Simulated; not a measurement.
# RuNaN2, ωPBEh: a self-consistent calculation at fixed positions

Program: an electronic-structure code (development build), plane waves with its own PAW datasets. The cell is a known structure type with other elements put in, then strained and with its atoms displaced. It was generated, and needn't be a real material.

## Input

Lengths are in Å, energies in eV and positions fractional. Keys for the starting density, mixing and convergence are left out.

```yaml
crystal:
  lattice:
    - [1.561834, 2.747398, -0.005909]
    - [-1.483431, 2.702132, 0.050272]
    - [-0.128461, -1.769855, 5.739831]
  atoms:
    - { symbol: Ru, position: [0.528797, 0.476551, 0.502829], spin: 2.0 }
    - { symbol: Na, position: [0.03205, 0.925295, 0.019063] }
    - { symbol: "N", position: [0.24466, 0.230893, 0.69667] }
    - { symbol: "N", position: [0.763837, 0.721896, 0.256063] }
kpoints:
  mp_grid: { grid: [7, 7, 3], shift: [0, 0, 0] }
magnetization:
  spin_polarized: true
scf:
  occupations: { method: fermi_dirac, width: 0.0779 }
hamiltonian:
  pseudopotentials: { kind: paw }
  xc: wpbeh
basis:
  ecutwfc: 420
```

## Result

- Free energy: -8130.9535 eV per cell, -2032.7384 eV per atom (its zero depends on the PAW datasets)
- Energy extrapolated to zero smearing: -8130.9512 eV per cell
- Valence electrons: 35
- k-points at the start of the run: 74
- Spin: collinear
- Total spin moment of the cell: about 3.0 μB

Electrons near each atom are the smooth valence density's integral over a sphere (radii in Å: Ru 1.40, Na 1.40, N 1.02). The spheres may overlap, only waves up to 11 Å⁻¹ are summed, and the values aren't ionic charges. The spin moments are the program's own, from other spheres that don't overlap.

| Atom | Electrons | Spin moment, μB |
|---|---|---|
| Ru 1 | 15.05 | 1.41 |
| Na 2 | 8.62 | 0.01 |
| N 3 | 4.77 | 0.40 |
| N 4 | 4.66 | 0.64 |

Long-wave Fourier components of the smooth valence density, as its integral over the cell times exp(-iG·r), in electrons:

| h k l | d, Å | Re | Im |
|---|---|---|---|
| 0 0 1 | 5.751 | -7.21 | -1.02 |
| 0 0 2 | 2.876 | 9.59 | -3.72 |
| 1 1 -1 | 2.683 | -1.68 | 2.51 |
| 1 0 0 | 2.649 | -1.70 | 0.25 |
| 1 1 0 | 2.610 | 8.40 | 0.65 |
| 0 1 0 | 2.609 | -2.72 | 1.63 |
| 1 0 -1 | 2.586 | 8.53 | -0.81 |
| 0 1 -1 | 2.483 | 7.28 | 4.71 |
| 1 1 -2 | 2.285 | 16.8 | 2.00 |
| 0 1 1 | 2.282 | 17.1 | 4.37 |
| 1 0 1 | 2.259 | 17.0 | -2.58 |
| 1 1 1 | 2.156 | -0.01 | 1.42 |
| 1 0 -2 | 2.147 | 0.51 | 0.72 |
| 0 1 -2 | 2.050 | -0.19 | 2.21 |

This state isn't known to be the ground state.
